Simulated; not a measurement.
# NiNLi, a composed functional +U: a self-consistent calculation at fixed positions

Program: an electronic-structure code (development build), plane waves with its own PAW datasets. The cell is disordered. It was generated, and needn't be a real material.

## Input

Lengths are in Å, energies in eV and positions fractional. Keys for the starting density, mixing and convergence are left out.

```yaml
crystal:
  lattice:
    - [3.681098, -0.111659, 0.451679]
    - [-0.127797, 3.728839, -0.37289]
    - [-0.201265, 0.312663, 3.379103]
  atoms:
    - { symbol: Ni, position: [0.606674, 0.176926, 0.986898] }
    - { symbol: "N", position: [0.153073, 0.180409, 0.486527] }
    - { symbol: Li, position: [0.107796, 0.6785, 0.90455] }
kpoints:
  mp_grid: { grid: [5, 5, 5], shift: [0.5, 0.0, 0.5] }
magnetization:
  spin_polarized: false
scf:
  occupations: { method: fermi_dirac }
  lower_state_search: "off"
hamiltonian:
  pseudopotentials: { kind: paw }
  xc:
    exchange: { pbe: { weight: 1.0, kappa: 0.627, mu: 0.1622 } }
    correlation: lda
  hubbard:
    projectors: all-electron-ortho-atomic
    sites: [{ species: Ni, l: d, u_eff: 3.19 }]
basis:
  ecutwfc: 420
```

## Result

- Free energy: -6433.3690 eV per cell, -2144.4563 eV per atom (its zero depends on the PAW datasets)
- Energy extrapolated to zero smearing: -6433.3175 eV per cell
- Valence electrons: 26
- k-points at the start of the run: 63
- Spin: not polarised

Electrons near each atom are the smooth valence density's integral over a sphere (radii in Å: Ni 1.38, N 1.02, Li 1.40). The spheres may overlap, only waves up to 11 Å⁻¹ are summed, and the values aren't ionic charges.

| Atom | Electrons |
|---|---|
| Ni 1 | 17.04 |
| N 2 | 4.38 |
| Li 3 | 2.63 |

Eigenvalues of the Hubbard occupation matrices (for one spin):

- Ni 1 3d: 0.58 0.94 0.96 0.98 0.99

Long-wave Fourier components of the smooth valence density, as its integral over the cell times exp(-iG·r), in electrons:

| h k l | d, Å | Re | Im |
|---|---|---|---|
| 0 1 0 | 3.739 | 7.33 | -15.0 |
| 1 0 0 | 3.693 | -7.78 | 4.66 |
| 0 0 1 | 3.393 | 12.2 | 1.98 |
| 1 -1 0 | 2.733 | -10.3 | -5.79 |
| 1 0 1 | 2.576 | -10.7 | 9.08 |
| 1 1 0 | 2.533 | 1.58 | 11.4 |
| 0 1 -1 | 2.514 | 3.86 | -7.32 |
| 0 1 1 | 2.512 | 3.59 | -7.42 |
| 1 0 -1 | 2.428 | -9.78 | 9.03 |
| 1 -1 1 | 2.176 | -12.7 | -7.59 |
| 1 -1 -1 | 2.084 | -13.8 | -3.80 |
| 1 1 1 | 2.070 | 1.70 | 14.0 |
| 1 1 -1 | 1.992 | 5.23 | 12.7 |
| 0 2 0 | 1.869 | -7.89 | -10.2 |

This state isn't known to be the ground state.
